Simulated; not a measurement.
# Ag, r2SCAN: a self-consistent calculation at fixed positions

Program: an electronic-structure code (development build), plane waves with its own PAW datasets. The cell matches entry 9013051 of the Crystallography Open Database, at 0.995 times its volume per atom.

## Input

Lengths are in Å, energies in eV and positions fractional. Keys for the starting density, mixing and convergence are left out.

```yaml
crystal:
  lattice:
    - [0.0, 2.074187, 2.074187]
    - [2.074187, 0.0, 2.074187]
    - [2.074187, 2.074187, 0.0]
  atoms:
    - { symbol: Ag, position: [0.0, 0.0, 0.0] }
kpoints:
  mp_grid: { grid: [7, 7, 7], shift: [0.0, 0.0, 0.0] }
magnetization:
  spin_polarized: false
scf:
  occupations: { method: gaussian, width: 0.0182 }
  lower_state_search: "off"
hamiltonian:
  pseudopotentials: { kind: paw }
  xc: r2scan
basis:
  ecutwfc: 500
```

## Result

- Free energy: -7603.9894 eV per cell, -7603.9894 eV per atom (its zero depends on the PAW datasets)
- Energy extrapolated to zero smearing: -7603.9894 eV per cell
- Valence electrons: 19
- k-points at the start of the run: 20
- Spin: not polarised

Electrons near each atom are the smooth valence density's integral over a sphere (radii in Å: Ag 1.40). The spheres may overlap, only waves up to 11 Å⁻¹ are summed, and the values aren't ionic charges.

| Atom | Electrons |
|---|---|
| Ag 1 | 18.07 |

Long-wave Fourier components of the smooth valence density, as its integral over the cell times exp(-iG·r), in electrons:

| h k l | d, Å | Re | Im |
|---|---|---|---|
| 0 0 1 | 2.395 | 10.4 | 0.00 |
| 0 1 0 | 2.395 | 10.4 | 0.00 |
| 1 0 0 | 2.395 | 10.4 | 0.00 |
| 1 1 1 | 2.395 | 10.4 | 0.00 |
| 0 1 1 | 2.074 | 8.80 | 0.00 |
| 1 0 1 | 2.074 | 8.80 | 0.00 |
| 1 1 0 | 2.074 | 8.80 | 0.00 |
| 0 1 -1 | 1.467 | 4.80 | 0.00 |
| 1 0 -1 | 1.467 | 4.80 | 0.00 |
| 1 1 2 | 1.467 | 4.80 | 0.00 |
| 1 2 1 | 1.467 | 4.80 | 0.00 |
| 1 -1 0 | 1.467 | 4.80 | 0.00 |
| 2 1 1 | 1.467 | 4.80 | 0.00 |
| 0 1 2 | 1.251 | 3.09 | 0.00 |

This state isn't known to be the ground state.
